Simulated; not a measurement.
# O2NiNa, r2SCAN: a self-consistent calculation at fixed positions

Program: an electronic-structure code (development build), plane waves with its own PAW datasets. The cell is a slab in vacuum. It was generated, and needn't be a real material.

## Input

Lengths are in Å, energies in eV and positions fractional. Keys for the starting density, mixing and convergence are left out.

```yaml
crystal:
  lattice:
    - [2.959276, 0.0, 0.0]
    - [-1.265586, 5.184739, 0.0]
    - [0.0, 0.0, 9.943607]
  atoms:
    - { symbol: O, position: [0.437126, 0.234866, 0.166237] }
    - { symbol: O, position: [0.183141, 0.808318, 0.033636] }
    - { symbol: Ni, position: [0.888086, 0.007531, 0.108834] }
    - { symbol: Na, position: [0.190351, 0.580713, 0.231033] }
kpoints:
  mp_grid: { grid: [6, 4, 1], shift: [0.0, 0.0, 0.0] }
magnetization:
  spin_polarized: true
scf:
  occupations: { method: fermi_dirac }
hamiltonian:
  pseudopotentials: { kind: paw }
  xc: r2scan
basis:
  ecutwfc: 500
```

## Result

- Free energy: -8468.5251 eV per cell, -2117.1313 eV per atom (its zero depends on the PAW datasets)
- Energy extrapolated to zero smearing: -8468.5224 eV per cell
- Valence electrons: 39
- k-points at the start of the run: 14
- Spin: collinear
- Total spin moment of the cell: about 1.0 μB

Electrons near each atom are the smooth valence density's integral over a sphere (radii in Å: O 0.95, Ni 1.38, Na 1.40). The spheres may overlap, only waves up to 11 Å⁻¹ are summed, and the values aren't ionic charges. The spin moments are the program's own, from other spheres that don't overlap.

| Atom | Electrons | Spin moment, μB |
|---|---|---|
| O 1 | 5.58 | 0.03 |
| O 2 | 5.57 | 0.21 |
| Ni 3 | 18.16 | 0.69 |
| Na 4 | 8.32 | 0.00 |

Long-wave Fourier components of the smooth valence density, as its integral over the cell times exp(-iG·r), in electrons:

| h k l | d, Å | Re | Im |
|---|---|---|---|
| 0 0 1 | 9.944 | 23.4 | -25.8 |
| 0 1 0 | 5.185 | 11.7 | 2.56 |
| 0 0 2 | 4.972 | -2.15 | -24.5 |
| 0 1 1 | 4.597 | 12.7 | -1.98 |
| 0 1 -1 | 4.597 | 13.8 | 6.30 |
| 0 1 2 | 3.588 | 8.04 | -10.5 |
| 0 1 -2 | 3.588 | 12.4 | 16.9 |
| 0 0 3 | 3.314 | -9.96 | -8.64 |
| 1 0 0 | 2.875 | 10.1 | -3.25 |
| 1 -1 0 | 2.813 | 2.84 | 5.80 |
| 0 1 3 | 2.793 | -4.34 | -11.2 |
| 0 1 -3 | 2.793 | -2.06 | 24.1 |
| 1 0 1 | 2.762 | 4.67 | -4.32 |
| 1 0 -1 | 2.762 | 10.5 | 6.71 |

This state isn't known to be the ground state.
